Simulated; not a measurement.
# YRu2Si2, PBE with spin-orbit coupling: a self-consistent calculation at fixed positions

Program: an electronic-structure code (development build), plane waves with its own PAW datasets. The cell is strained, with displaced atoms. It was generated, and needn't be a real material.

## Input

Lengths are in Å, energies in eV and positions fractional. Keys for the starting density, mixing and convergence are left out.

```yaml
crystal:
  lattice:
    - [-0.008034, 4.20742, -0.003263]
    - [4.216588, -0.008034, 0.003558]
    - [2.100193, 2.103437, -4.802179]
  atoms:
    - { symbol: "Y", position: [0.993689, 0.973445, 0.010211] }
    - { symbol: Ru, position: [0.79521, 0.242221, 0.492066], spin: 2, spin_axis: [0.37187, 0.37244, -0.85029] }
    - { symbol: Ru, position: [0.269042, 0.779647, 0.494764], spin: 2, spin_axis: [0.37187, 0.37244, -0.85029] }
    - { symbol: Si, position: [0.383697, 0.35956, 0.254937] }
    - { symbol: Si, position: [0.626764, 0.644904, 0.762603] }
kpoints:
  mp_grid: { grid: [5, 5, 4], shift: [0.5, 0.0, 0.5] }
magnetization:
  noncollinear: true
  spin_orbit: true
scf:
  occupations: { method: fermi_dirac }
hamiltonian:
  pseudopotentials: { kind: paw_fr }
  xc: pbe
basis:
  ecutwfc: 420
```

## Result

- Free energy: -16885.4462 eV per cell, -3377.0892 eV per atom (its zero depends on the PAW datasets)
- Energy extrapolated to zero smearing: -16885.3977 eV per cell
- Valence electrons: 51
- k-points at the start of the run: 100
- Spin: spinor wavefunctions, with every site's spin moment under 0.01 μB

Electrons near each atom are the smooth valence density's integral over a sphere (radii in Å: Y 1.40, Ru 1.40, Si 1.40). The spheres may overlap, only waves up to 11 Å⁻¹ are summed, and the values aren't ionic charges.

| Atom | Electrons |
|---|---|
| Y 1 | 8.84 |
| Ru 2 | 15.39 |
| Ru 3 | 15.39 |
| Si 4 | 4.07 |
| Si 5 | 3.81 |

Long-wave Fourier components of the smooth valence density, as its integral over the cell times exp(-iG·r), in electrons:

| h k l | d, Å | Re | Im |
|---|---|---|---|
| 0 0 1 | 4.802 | -18.1 | -1.61 |
| 0 1 0 | 3.863 | 7.06 | 0.97 |
| 0 1 1 | 3.858 | 0.72 | 0.99 |
| 1 0 1 | 3.856 | 2.35 | 0.36 |
| 1 0 0 | 3.852 | 5.89 | -0.03 |
| 1 -1 0 | 2.984 | -11.4 | 1.83 |
| 1 1 1 | 2.973 | -11.5 | 4.93 |
| 0 1 -1 | 2.552 | 3.27 | 1.21 |
| 1 0 2 | 2.550 | 6.10 | -0.61 |
| 0 1 2 | 2.548 | 7.12 | 0.12 |
| 1 0 -1 | 2.546 | 3.57 | 0.82 |
| 1 -1 1 | 2.537 | 19.8 | -2.26 |
| 1 -1 -1 | 2.532 | 19.9 | -3.01 |
| 1 1 0 | 2.528 | 19.4 | -3.45 |

This state isn't known to be the ground state.
